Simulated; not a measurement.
# NaO3Fe2, PBE0: a self-consistent calculation at fixed positions

Program: an electronic-structure code (development build), plane waves with its own PAW datasets. The cell matches entry 1529899 of the Crystallography Open Database, at 1.042 times its volume per atom.

## Input

Lengths are in Å, energies in eV and positions fractional. Keys for the starting density, mixing and convergence are left out.

```yaml
crystal:
  lattice:
    - [3.088686, 0.0, 0.0]
    - [-1.544343, 2.674881, 0.0]
    - [0.0, 0.0, 7.884411]
  atoms:
    - { symbol: Na, position: [0.0, 0.0, 0.5] }
    - { symbol: O, position: [0.33333, 0.66667, 0.665] }
    - { symbol: O, position: [0.66667, 0.33333, 0.335] }
    - { symbol: O, position: [0.0, 0.0, 0.0] }
    - { symbol: Fe, position: [0.33333, 0.66667, 0.1647], spin: 4.0 }
    - { symbol: Fe, position: [0.66667, 0.33333, 0.8353], spin: 4.0 }
kpoints:
  mp_grid: { grid: [4, 4, 1], shift: [0, 0, 0] }
magnetization:
  spin_polarized: true
scf:
  occupations: { method: fermi_dirac }
  lower_state_search: full
hamiltonian:
  pseudopotentials: { kind: paw }
  xc: pbe0
basis:
  ecutwfc: 420
```

## Result

- Free energy: -12147.4144 eV per cell, -2024.5691 eV per atom (its zero depends on the PAW datasets)
- Energy extrapolated to zero smearing: -12147.4136 eV per cell
- Valence electrons: 59
- Spin: collinear
- Total spin moment of the cell: about 9.0 μB

Electrons near each atom are the smooth valence density's integral over a sphere (radii in Å: Na 1.40, O 0.95, Fe 1.40). The spheres may overlap, only waves up to 11 Å⁻¹ are summed, and the values aren't ionic charges. The spin moments are the program's own, from other spheres that don't overlap.

| Atom | Electrons | Spin moment, μB |
|---|---|---|
| Na 1 | 8.85 | 0.01 |
| O 2 | 5.62 | 0.36 |
| O 3 | 5.62 | 0.36 |
| O 4 | 5.71 | 0.28 |
| Fe 5 | 15.08 | 3.85 |
| Fe 6 | 15.08 | 3.85 |

Long-wave Fourier components of the smooth valence density, as its integral over the cell times exp(-iG·r), in electrons:

| h k l | d, Å | Re | Im |
|---|---|---|---|
| 0 0 1 | 7.884 | 6.55 | 0.00 |
| 0 0 2 | 3.942 | -4.67 | 0.00 |
| 1 0 0 | 2.675 | -4.15 | 0.00 |
| 1 -1 0 | 2.675 | -4.13 | 0.04 |
| 0 1 0 | 2.675 | -4.13 | -0.04 |
| 0 0 3 | 2.628 | -14.7 | 0.00 |
| 0 1 1 | 2.533 | 3.73 | -0.06 |
| 0 1 -1 | 2.533 | -14.5 | 0.00 |
| 1 0 1 | 2.533 | -14.6 | 0.00 |
| 1 0 -1 | 2.533 | 3.74 | 0.00 |
| 1 -1 1 | 2.533 | 3.73 | 0.06 |
| 1 -1 -1 | 2.533 | -14.5 | 0.00 |
| 0 1 2 | 2.213 | 34.4 | 0.00 |
| 0 1 -2 | 2.213 | -3.91 | 0.04 |

This state isn't known to be the ground state. A hybrid can settle in a wrong state on a partly filled d or f shell, so these values are doubtful.
